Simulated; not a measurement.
# SnNbRh, PBEsol: a self-consistent calculation at fixed positions

Program: an electronic-structure code (development build), plane waves with its own PAW datasets. The cell matches entry 1523921 of the Crystallography Open Database, at 0.989 times its volume per atom.

## Input

Lengths are in Å, energies in eV and positions fractional. Keys for the starting density, mixing and convergence are left out.

```yaml
crystal:
  lattice:
    - [0.0, 3.054281, 3.054281]
    - [3.054281, 0.0, 3.054281]
    - [3.054281, 3.054281, 0.0]
  atoms:
    - { symbol: Sn, position: [0.25, 0.25, 0.25] }
    - { symbol: Nb, position: [0.0, 0.0, 0.0] }
    - { symbol: Rh, position: [0.5, 0.5, 0.5] }
kpoints:
  mp_grid: { grid: [5, 5, 5], shift: [0.0, 0.0, 0.0] }
magnetization:
  spin_polarized: false
scf:
  occupations: { method: cold, width: 0.2487 }
  lower_state_search: "off"
hamiltonian:
  pseudopotentials: { kind: paw }
  xc: pbesol
basis:
  ecutwfc: 420
```

## Result

- Free energy: -16782.8084 eV per cell, -5594.2695 eV per atom (its zero depends on the PAW datasets)
- Energy extrapolated to zero smearing: -16782.7967 eV per cell
- Valence electrons: 44
- k-points at the start of the run: 10
- Spin: not polarised

Electrons near each atom are the smooth valence density's integral over a sphere (radii in Å: Sn 1.40, Nb 1.40, Rh 1.40). The spheres may overlap, only waves up to 11 Å⁻¹ are summed, and the values aren't ionic charges.

| Atom | Electrons |
|---|---|
| Sn 1 | 12.91 |
| Nb 2 | 11.35 |
| Rh 3 | 16.34 |

Long-wave Fourier components of the smooth valence density, as its integral over the cell times exp(-iG·r), in electrons:

| h k l | d, Å | Re | Im |
|---|---|---|---|
| 0 1 0 | 3.527 | -4.18 | -9.23 |
| 1 0 0 | 3.527 | -4.18 | -9.23 |
| 1 1 1 | 3.527 | -4.18 | 9.23 |
| 0 0 1 | 3.527 | -4.18 | -9.23 |
| 0 1 1 | 3.054 | 9.39 | 0.00 |
| 1 0 1 | 3.054 | 9.39 | 0.00 |
| 1 1 0 | 3.054 | 9.39 | 0.00 |
| 0 1 -1 | 2.160 | 17.5 | 0.00 |
| 1 0 -1 | 2.160 | 17.5 | 0.00 |
| 1 1 2 | 2.160 | 17.5 | 0.00 |
| 1 2 1 | 2.160 | 17.5 | 0.00 |
| 1 -1 0 | 2.160 | 17.5 | 0.00 |
| 2 1 1 | 2.160 | 17.5 | 0.00 |
| 0 1 2 | 1.842 | -2.61 | 4.54 |

This state isn't known to be the ground state.
